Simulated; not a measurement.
# Tl2Au2As2Se6, r2SCAN: a self-consistent calculation at fixed positions

Program: an electronic-structure code (development build), plane waves with its own PAW datasets. The cell is a known structure type with other elements put in, at an estimated volume, with no exact symmetry. It was generated, and needn't be a real material.

## Input

Lengths are in Å, energies in eV and positions fractional. Keys for the starting density, mixing and convergence are left out.

```yaml
crystal:
  lattice:
    - [5.92919019, 3.54505012, -0.07657517]
    - [6.05342425, -3.75720589, -0.15646492]
    - [-1.69683327, -3.69774552, -7.12812035]
  atoms:
    - { symbol: Tl, position: [0.059681, 0.295868, 0.793283] }
    - { symbol: Tl, position: [0.958931, 0.727259, 0.244608] }
    - { symbol: Au, position: [0.275956, 0.725429, 0.007721] }
    - { symbol: Au, position: [0.74614, 0.239119, 0.989249] }
    - { symbol: As, position: [0.360078, 0.046911, 0.356306] }
    - { symbol: As, position: [0.641287, 0.979218, 0.651997] }
    - { symbol: Se, position: [0.421845, 0.217006, 0.189996] }
    - { symbol: Se, position: [0.573294, 0.786246, 0.796579] }
    - { symbol: Se, position: [0.983635, 0.812149, 0.672451] }
    - { symbol: Se, position: [0.50829, 0.66542, 0.29657] }
    - { symbol: Se, position: [0.003343, 0.178885, 0.296974] }
    - { symbol: Se, position: [0.462045, 0.327932, 0.654551] }
kpoints:
  mp_grid: { grid: [4, 3, 3], shift: [0.0, 0.0, 0.5] }
magnetization:
  spin_polarized: false
scf:
  occupations: { method: fermi_dirac, width: 0.0846 }
  lower_state_search: "off"
hamiltonian:
  pseudopotentials: { kind: paw }
  xc: r2scan
basis:
  ecutwfc: 500
```

## Result

- Free energy: -91839.5490 eV per cell, -7653.2958 eV per atom (its zero depends on the PAW datasets)
- Energy extrapolated to zero smearing: -91839.5478 eV per cell
- Valence electrons: 190
- k-points at the start of the run: 19
- Spin: not polarised

Electrons near each atom are the smooth valence density's integral over a sphere (radii in Å: Tl 1.40, Au 1.40, As 1.40, Se 1.40). The spheres may overlap, only waves up to 11 Å⁻¹ are summed, and the values aren't ionic charges.

| Atom | Electrons |
|---|---|
| Tl 1 | 11.16 |
| Tl 2 | 11.13 |
| Au 3 | 18.13 |
| Au 4 | 17.96 |
| As 5 | 15.13 |
| As 6 | 15.26 |
| Se 7 | 15.38 |
| Se 8 | 15.31 |
| Se 9 | 15.48 |
| Se 10 | 15.39 |
| Se 11 | 15.62 |
| Se 12 | 15.21 |

Long-wave Fourier components of the smooth valence density, as its integral over the cell times exp(-iG·r), in electrons:

| h k l | d, Å | Re | Im |
|---|---|---|---|
| 0 0 1 | 7.120 | 7.44 | -2.32 |
| 0 1 0 | 5.991 | 23.6 | -1.90 |
| 1 0 -1 | 5.886 | 24.9 | 0.28 |
| 1 1 0 | 5.840 | 3.49 | 6.20 |
| 0 1 1 | 5.556 | -24.0 | -0.86 |
| 1 0 0 | 5.343 | -24.3 | -2.63 |
| 1 1 -1 | 5.106 | 50.4 | -0.48 |
| 1 1 1 | 4.091 | 4.87 | -12.2 |
| 1 0 -2 | 4.011 | -5.40 | -6.57 |
| 0 1 -1 | 3.991 | -1.94 | -1.15 |
| 1 -1 -1 | 3.649 | -12.1 | 13.1 |
| 0 1 2 | 3.618 | -10.8 | -4.46 |
| 0 0 2 | 3.560 | -44.6 | -4.95 |
| 1 2 0 | 3.550 | -17.7 | 6.04 |

This state isn't known to be the ground state.
